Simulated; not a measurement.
# Ag2AsKO4, B3LYP: a self-consistent calculation at fixed positions

Program: an electronic-structure code (development build), plane waves with its own PAW datasets. The cell is strained, with displaced atoms. It was generated, and needn't be a real material.

## Input

Lengths are in Å, energies in eV and positions fractional. Keys for the starting density, mixing and convergence are left out.

```yaml
crystal:
  lattice:
    - [-2.826797, 2.859312, 3.345473]
    - [2.853048, -3.046649, 3.523522]
    - [2.789662, 3.009513, -3.501639]
  atoms:
    - { symbol: Ag, position: [0.185793, 0.73881, 0.489991] }
    - { symbol: Ag, position: [0.685388, 0.231459, 0.451931] }
    - { symbol: As, position: [0.000549, 0.016245, 0.055824] }
    - { symbol: K, position: [0.483882, 0.487217, 0.999786] }
    - { symbol: O, position: [0.037941, 0.643858, 0.969177] }
    - { symbol: O, position: [0.295134, 0.319755, 0.329861] }
    - { symbol: O, position: [0.677842, 0.033549, 0.976898] }
    - { symbol: O, position: [0.943313, 0.945511, 0.652623] }
kpoints:
  mp_grid: { grid: [3, 3, 3], shift: [0, 0, 0] }
magnetization:
  spin_polarized: false
scf:
  occupations: { method: fermi_dirac }
hamiltonian:
  pseudopotentials: { kind: paw }
  xc: b3lyp
basis:
  ecutwfc: 420
```

## Result

The hybrid ran on the mesh above. Its free energy and density were then corrected to a 4×4×5 mesh, by adding the change that a BLYP run showed between the two meshes.

- Free energy: -23890.7700 eV per cell, -2986.3463 eV per atom (its zero depends on the PAW datasets)
- Valence electrons: 86
- k-points at the start of the run: 14
- Spin: not polarised

Electrons near each atom are the smooth valence density's integral over a sphere (radii in Å: Ag 1.40, As 1.40, K 1.40, O 0.95). The spheres may overlap, only waves up to 11 Å⁻¹ are summed, and the values aren't ionic charges.

| Atom | Electrons |
|---|---|
| Ag 1 | 18.17 |
| Ag 2 | 18.12 |
| As 3 | 16.69 |
| K 4 | 7.90 |
| O 5 | 5.61 |
| O 6 | 6.01 |
| O 7 | 5.88 |
| O 8 | 5.70 |

Long-wave Fourier components of the smooth valence density, as its integral over the cell times exp(-iG·r), in electrons:

| h k l | d, Å | Re | Im |
|---|---|---|---|
| 0 1 -1 | 4.580 | 14.4 | 0.12 |
| 0 1 0 | 4.373 | 10.6 | -1.53 |
| 1 0 0 | 4.343 | 11.6 | -0.39 |
| 1 0 -1 | 4.343 | 8.02 | 1.29 |
| 1 -1 0 | 4.091 | -7.89 | -6.21 |
| 0 0 1 | 4.040 | -7.48 | -7.77 |
| 1 1 -1 | 3.431 | -12.5 | -5.07 |
| 1 -1 1 | 2.931 | 25.9 | 8.71 |
| 1 -1 -1 | 2.821 | 26.1 | 8.85 |
| 0 2 -1 | 2.686 | 37.3 | -12.0 |
| 1 1 -2 | 2.657 | 34.7 | 20.4 |
| 2 0 -1 | 2.575 | 31.0 | 3.66 |
| 1 1 0 | 2.575 | 30.1 | 23.4 |
| 1 -2 1 | 2.486 | 1.63 | 8.39 |

This state isn't known to be the ground state.
